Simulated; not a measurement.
# NiSi3P4, r2SCAN: a self-consistent calculation at fixed positions

Program: an electronic-structure code (development build), plane waves with its own PAW datasets. The cell is strained, with displaced atoms. It was generated, and needn't be a real material. It carries a charge of -2 e.

## Input

Lengths are in Å, energies in eV and positions fractional. Keys for the starting density, mixing and convergence are left out.

```yaml
crystal:
  lattice:
    - [-0.005746, 5.26233, -0.031251]
    - [5.276171, -0.005746, 0.000472]
    - [2.634739, 2.659635, -5.30145]
  atoms:
    - { symbol: Ni, position: [0.022722, 0.030554, 0.00172] }
    - { symbol: Si, position: [0.525806, 0.546209, 0.979964] }
    - { symbol: P, position: [0.604807, 0.114799, 0.245955] }
    - { symbol: P, position: [0.852281, 0.88123, 0.759229] }
    - { symbol: P, position: [0.075465, 0.608946, 0.261688] }
    - { symbol: P, position: [0.340564, 0.390591, 0.739974] }
    - { symbol: Si, position: [0.277821, 0.764416, 0.47048] }
    - { symbol: Si, position: [0.762209, 0.244991, 0.553682] }
kpoints:
  mp_grid: { grid: [4, 4, 4], shift: [0.5, 0.5, 0.5] }
magnetization:
  spin_polarized: false
scf:
  occupations: { method: gaussian, width: 0.0771 }
  lower_state_search: "off"
hamiltonian:
  pseudopotentials: { kind: paw }
  xc: r2scan
total_charge: -2
basis:
  ecutwfc: 500
```

## Result

- Free energy: -10781.1590 eV per cell, -1347.6449 eV per atom (its zero depends on the PAW datasets)
- Energy extrapolated to zero smearing: -10781.1549 eV per cell
- Valence electrons: 52
- k-points at the start of the run: 32
- Spin: not polarised

Electrons near each atom are the smooth valence density's integral over a sphere (radii in Å: Ni 1.38, Si 1.40, P 1.39). The spheres may overlap, only waves up to 11 Å⁻¹ are summed, and the values aren't ionic charges.

| Atom | Electrons |
|---|---|
| Ni 1 | 18.16 |
| Si 2 | 3.80 |
| P 3 | 4.95 |
| P 4 | 5.27 |
| P 5 | 4.98 |
| P 6 | 5.12 |
| Si 7 | 3.94 |
| Si 8 | 3.99 |

Long-wave Fourier components of the smooth valence density, as the integral over the cell of the density times exp(-iG·r), in electrons:

| h k l | d, Å | Re | Im |
|---|---|---|---|
| 0 0 1 | 5.286 | 13.7 | 0.53 |
| 1 0 1 | 4.733 | 13.1 | -1.80 |
| 0 1 0 | 4.721 | 13.6 | -2.35 |
| 0 1 1 | 4.721 | 14.6 | -2.96 |
| 1 0 0 | 4.689 | 13.8 | -1.47 |
| 1 -1 0 | 3.730 | 13.1 | 1.89 |
| 1 1 1 | 3.722 | 12.2 | -4.01 |
| 1 -1 1 | 3.060 | 15.7 | 7.85 |
| 1 1 2 | 3.055 | 17.3 | -13.0 |
| 1 -1 -1 | 3.035 | 18.5 | -6.40 |
| 1 1 0 | 3.031 | 14.5 | 1.76 |
| 1 0 2 | 2.944 | 12.9 | -2.30 |
| 0 1 -1 | 2.931 | 12.3 | -2.02 |
| 0 1 2 | 2.930 | 11.0 | -2.66 |

This state isn't known to be the ground state. Spin polarisation was switched off, and a magnetic state may lie much lower.
